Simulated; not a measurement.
# Ta4As4Se4Ge, r2SCAN: a self-consistent calculation at fixed positions

Program: an electronic-structure code (development build), plane waves with its own PAW datasets. The cell is a known structure type with other elements put in, then strained and with its atoms displaced. It was generated, and needn't be a real material.

## Input

Lengths are in Å, energies in eV and positions fractional. Keys for the starting density, mixing and convergence are left out.

```yaml
crystal:
  lattice:
    - [0.00016, 5.2091, 5.210508]
    - [5.208661, 0.000241, 5.210426]
    - [5.209183, 5.209541, -0.000281]
  atoms:
    - { symbol: Ta, position: [0.59574, 0.61693, 0.577766] }
    - { symbol: Ta, position: [0.223676, 0.579793, 0.60894] }
    - { symbol: Ta, position: [0.596275, 0.570301, 0.205098] }
    - { symbol: Ta, position: [0.607354, 0.201682, 0.608274] }
    - { symbol: As, position: [0.848186, 0.851201, 0.905271] }
    - { symbol: As, position: [0.405031, 0.844218, 0.859803] }
    - { symbol: As, position: [0.89201, 0.878725, 0.405534] }
    - { symbol: As, position: [0.835708, 0.417296, 0.847435] }
    - { symbol: Se, position: [0.336048, 0.321489, 0.410259] }
    - { symbol: Se, position: [0.899401, 0.332954, 0.386068] }
    - { symbol: Se, position: [0.366304, 0.353824, 0.87578] }
    - { symbol: Se, position: [0.355987, 0.915966, 0.379936] }
    - { symbol: Ge, position: [0.989942, 0.994969, 0.012355] }
kpoints:
  mp_grid: { grid: [3, 3, 3], shift: [0.0, 0.0, 0.0] }
magnetization:
  spin_polarized: false
scf:
  occupations: { method: fermi_dirac }
  lower_state_search: "off"
hamiltonian:
  pseudopotentials: { kind: paw }
  xc: r2scan
basis:
  ecutwfc: 500
```

## Result

- Free energy: -85453.1804 eV per cell, -6573.3216 eV per atom (its zero depends on the PAW datasets)
- Energy extrapolated to zero smearing: -85453.0437 eV per cell
- Valence electrons: 190
- k-points at the start of the run: 14
- Spin: not polarised

Electrons near each atom are the smooth valence density's integral over a sphere (radii in Å: Ta 1.40, As 1.40, Se 1.40, Ge 1.40). The spheres may overlap, only waves up to 11 Å⁻¹ are summed, and the values aren't ionic charges.

| Atom | Electrons |
|---|---|
| Ta 1 | 11.42 |
| Ta 2 | 11.58 |
| Ta 3 | 11.14 |
| Ta 4 | 11.66 |
| As 5 | 14.11 |
| As 6 | 14.09 |
| As 7 | 14.10 |
| As 8 | 14.09 |
| Se 9 | 15.16 |
| Se 10 | 15.44 |
| Se 11 | 15.79 |
| Se 12 | 15.27 |
| Ge 13 | 13.05 |

Long-wave Fourier components of the smooth valence density, as its integral over the cell times exp(-iG·r), in electrons:

| h k l | d, Å | Re | Im |
|---|---|---|---|
| 0 0 1 | 6.016 | -17.7 | 11.8 |
| 1 1 1 | 6.016 | -11.7 | -4.63 |
| 1 0 0 | 6.015 | -12.1 | 6.58 |
| 0 1 0 | 6.015 | -7.58 | 2.05 |
| 1 1 0 | 5.211 | 13.4 | -1.45 |
| 1 0 1 | 5.209 | 13.2 | -0.88 |
| 0 1 1 | 5.209 | 11.1 | 0.08 |
| 0 1 -1 | 3.684 | 12.7 | 18.5 |
| 1 0 -1 | 3.684 | 12.8 | 15.6 |
| 2 1 1 | 3.684 | 15.6 | -3.92 |
| 1 2 1 | 3.684 | 15.6 | 7.15 |
| 1 1 2 | 3.684 | 14.8 | 0.28 |
| 1 -1 0 | 3.683 | 18.8 | -1.72 |
| 1 1 -1 | 3.142 | 17.0 | -0.55 |

This state isn't known to be the ground state.
